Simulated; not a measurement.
# Ce2, a composed functional: a self-consistent calculation at fixed positions

Program: an electronic-structure code (development build), plane waves with its own PAW datasets. The cell is strained, with displaced atoms. It was generated, and needn't be a real material.

## Input

Lengths are in Å, energies in eV and positions fractional. Keys for the starting density, mixing and convergence are left out.

```yaml
crystal:
  lattice:
    - [1.58826537, 3.17686199, 0.07190943]
    - [1.58746369, -3.17644907, -0.08519106]
    - [0.02251953, -0.13719813, -5.32287034]
  atoms:
    - { symbol: Ce, position: [0.10701746, 0.89678533, 0.75132295] }
    - { symbol: Ce, position: [0.90149562, 0.10491985, 0.25012897] }
kpoints:
  mp_grid: { grid: [6, 6, 4], shift: [0.5, 0.0, 0.5] }
magnetization:
  spin_polarized: false
scf:
  occupations: { method: fermi_dirac }
  lower_state_search: "off"
hamiltonian:
  pseudopotentials: { kind: paw }
  xc:
    exchange: { pbe: { weight: 1.0, kappa: 0.504, mu: 0.177 } }
    correlation: { pbe: { weight: 1.0, beta: 0.0842 } }
basis:
  ecutwfc: 420
```

## Result

- Free energy: -13033.7094 eV per cell, -6516.8547 eV per atom (its zero depends on the PAW datasets)
- Energy extrapolated to zero smearing: -13033.5959 eV per cell
- Valence electrons: 24
- k-points at the start of the run: 72
- Spin: not polarised

Electrons near each atom are the smooth valence density's integral over a sphere (radii in Å: Ce 1.40). The spheres may overlap, only waves up to 11 Å⁻¹ are summed, and the values aren't ionic charges.

| Atom | Electrons |
|---|---|
| Ce 1 | 9.61 |
| Ce 2 | 9.61 |

Long-wave Fourier components of the smooth valence density, as its integral over the cell times exp(-iG·r), in electrons:

| h k l | d, Å | Re | Im |
|---|---|---|---|
| 0 0 1 | 5.318 | 0.05 | 0.00 |
| 1 -1 0 | 3.174 | 2.73 | -0.06 |
| 1 0 0 | 2.841 | 6.59 | -0.18 |
| 0 1 0 | 2.839 | 6.54 | -0.04 |
| 1 -1 -1 | 2.788 | -7.55 | 0.13 |
| 1 -1 1 | 2.667 | 6.85 | -0.18 |
| 0 0 2 | 2.659 | -7.05 | 0.06 |
| 0 1 1 | 2.537 | -3.87 | 0.04 |
| 1 0 -1 | 2.521 | -3.78 | 0.08 |
| 1 0 1 | 2.490 | 3.65 | -0.11 |
| 0 1 -1 | 2.474 | 3.63 | 0.00 |
| 1 -1 -2 | 2.091 | -0.94 | 0.01 |
| 1 -1 2 | 1.989 | -0.70 | 0.02 |
| 0 1 2 | 1.971 | -2.19 | 0.03 |

This state isn't known to be the ground state.
